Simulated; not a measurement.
# Co2Cl8, a composed functional: a self-consistent calculation at fixed positions

Program: an electronic-structure code (development build), plane waves with its own PAW datasets. The cell is a known structure type with other elements put in, at an estimated volume. It was generated, and needn't be a real material.

## Input

Lengths are in Å, energies in eV and positions fractional. Keys for the starting density, mixing and convergence are left out.

```yaml
crystal:
  lattice:
    - [0.0, 5.830426, 3.587182]
    - [0.0, -5.830426, 3.587182]
    - [6.022597, 0.0, -3.587182]
  atoms:
    - { symbol: Co, position: [0.0, 0.0, 0.0] }
    - { symbol: Co, position: [0.75, 0.25, 0.5] }
    - { symbol: Cl, position: [0.2787, 0.0055, 0.3182] }
    - { symbol: Cl, position: [0.6873, 0.9605, 0.6818] }
    - { symbol: Cl, position: [0.7105, 0.9373, 0.1818] }
    - { symbol: Cl, position: [0.7555, 0.5287, 0.8182] }
    - { symbol: Cl, position: [0.7701, 0.4919, 0.326] }
    - { symbol: Cl, position: [0.1659, 0.4441, 0.674] }
    - { symbol: Cl, position: [0.1941, 0.4159, 0.174] }
    - { symbol: Cl, position: [0.2419, 0.0201, 0.826] }
kpoints:
  mp_grid: { grid: [2, 2, 2], shift: [0, 0, 0] }
magnetization:
  spin_polarized: false
scf:
  occupations: { method: gaussian, width: 0.0704 }
hamiltonian:
  pseudopotentials: { kind: paw }
  xc:
    exchange: pbe
    correlation: pbe
    exx: { coeff: 0.196, omega: 0.212 }
basis:
  ecutwfc: 420
```

## Result

The hybrid ran on the mesh above. Its free energy and density were then corrected to a 4×4×3 mesh, by adding the change that a PBE run showed between the two meshes.

- Free energy: -18889.3824 eV per cell, -1888.9382 eV per atom (its zero depends on the PAW datasets)
- Valence electrons: 90
- k-points at the start of the run: 5
- Spin: not polarised

Electrons near each atom are the smooth valence density's integral over a sphere (radii in Å: Co 1.39, Cl 1.28). The spheres may overlap, only waves up to 11 Å⁻¹ are summed, and the values aren't ionic charges.

| Atom | Electrons |
|---|---|
| Co 1 | 16.18 |
| Co 2 | 16.18 |
| Cl 3 | 6.08 |
| Cl 4 | 6.08 |
| Cl 5 | 6.08 |
| Cl 6 | 6.08 |
| Cl 7 | 6.01 |
| Cl 8 | 6.01 |
| Cl 9 | 6.01 |
| Cl 10 | 6.01 |

Long-wave Fourier components of the smooth valence density, as its integral over the cell times exp(-iG·r), in electrons:

| h k l | d, Å | Re | Im |
|---|---|---|---|
| 0 1 0 | 5.449 | 15.6 | -16.5 |
| 0 1 -1 | 5.449 | 16.5 | 15.6 |
| 1 0 0 | 5.449 | 16.5 | 15.6 |
| 1 0 -1 | 5.449 | 15.6 | -16.5 |
| 1 -1 1 | 4.189 | 30.7 | 0.00 |
| 1 -1 -1 | 4.189 | 30.7 | 0.00 |
| 0 1 1 | 3.356 | 12.9 | 12.8 |
| 0 1 -2 | 3.356 | 12.8 | -12.9 |
| 1 0 1 | 3.356 | 12.8 | -12.9 |
| 1 0 -2 | 3.356 | 12.9 | 12.8 |
| 1 -2 0 | 3.288 | 12.5 | -12.3 |
| 1 -2 1 | 3.288 | 12.3 | 12.5 |
| 2 -1 0 | 3.288 | 12.3 | -12.5 |
| 2 -1 -1 | 3.288 | 12.5 | 12.3 |

This state isn't known to be the ground state.
